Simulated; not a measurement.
# Au2Si2Y, RPBE: a self-consistent calculation at fixed positions

Program: an electronic-structure code (development build), plane waves with its own PAW datasets. The cell is a crystal's, with a point defect. It was generated, and needn't be a real material.

## Input

Lengths are in Å, energies in eV and positions fractional. Keys for the starting density, mixing and convergence are left out.

```yaml
crystal:
  lattice:
    - [-0.055557, 4.192789, 0.028156]
    - [4.158693, -0.055557, -0.029735]
    - [2.087344, 2.034739, -5.076111]
  atoms:
    - { symbol: Au, position: [0.400448, 0.391641, 0.231407] }
    - { symbol: Si, position: [0.69048, 0.673435, 0.757436] }
    - { symbol: "Y", position: [0.968091, 0.044616, 0.965984] }
    - { symbol: Si, position: [0.778218, 0.273439, 0.492014] }
    - { symbol: Au, position: [0.2433, 0.748558, 0.522028] }
kpoints:
  mp_grid: { grid: [5, 5, 4], shift: [0.0, 0.0, 0.5] }
magnetization:
  spin_polarized: false
scf:
  occupations: { method: gaussian, width: 0.1146 }
  lower_state_search: "off"
hamiltonian:
  pseudopotentials: { kind: paw }
  xc: rpbe
basis:
  ecutwfc: 420
```

## Result

- Free energy: -31461.0660 eV per cell, -6292.2132 eV per atom (its zero depends on the PAW datasets)
- Energy extrapolated to zero smearing: -31461.0628 eV per cell
- Valence electrons: 57
- k-points at the start of the run: 50
- Spin: not polarised

Electrons near each atom are the smooth valence density's integral over a sphere (radii in Å: Au 1.40, Si 1.40, Y 1.40). The spheres may overlap, only waves up to 11 Å⁻¹ are summed, and the values aren't ionic charges.

| Atom | Electrons |
|---|---|
| Au 1 | 18.28 |
| Si 2 | 4.01 |
| Y 3 | 8.91 |
| Si 4 | 3.56 |
| Au 5 | 18.31 |

Long-wave Fourier components of the smooth valence density, as its integral over the cell times exp(-iG·r), in electrons:

| h k l | d, Å | Re | Im |
|---|---|---|---|
| 0 0 1 | 5.075 | -8.33 | -9.36 |
| 1 0 0 | 3.892 | -4.55 | -17.3 |
| 0 1 1 | 3.866 | -6.69 | -3.50 |
| 1 0 1 | 3.856 | -4.05 | 24.6 |
| 0 1 0 | 3.828 | -5.67 | 3.16 |
| 1 -1 0 | 2.991 | 4.54 | 1.33 |
| 1 1 1 | 2.913 | 4.54 | -0.44 |
| 1 0 -1 | 2.650 | 8.10 | 0.66 |
| 0 1 2 | 2.642 | 13.6 | 17.5 |
| 1 0 2 | 2.616 | 7.98 | 0.40 |
| 0 1 -1 | 2.606 | 11.4 | -19.8 |
| 1 -1 -1 | 2.599 | 16.5 | 12.2 |
| 1 -1 1 | 2.555 | 14.4 | -7.64 |
| 0 0 2 | 2.537 | 3.63 | -3.23 |

This state isn't known to be the ground state.
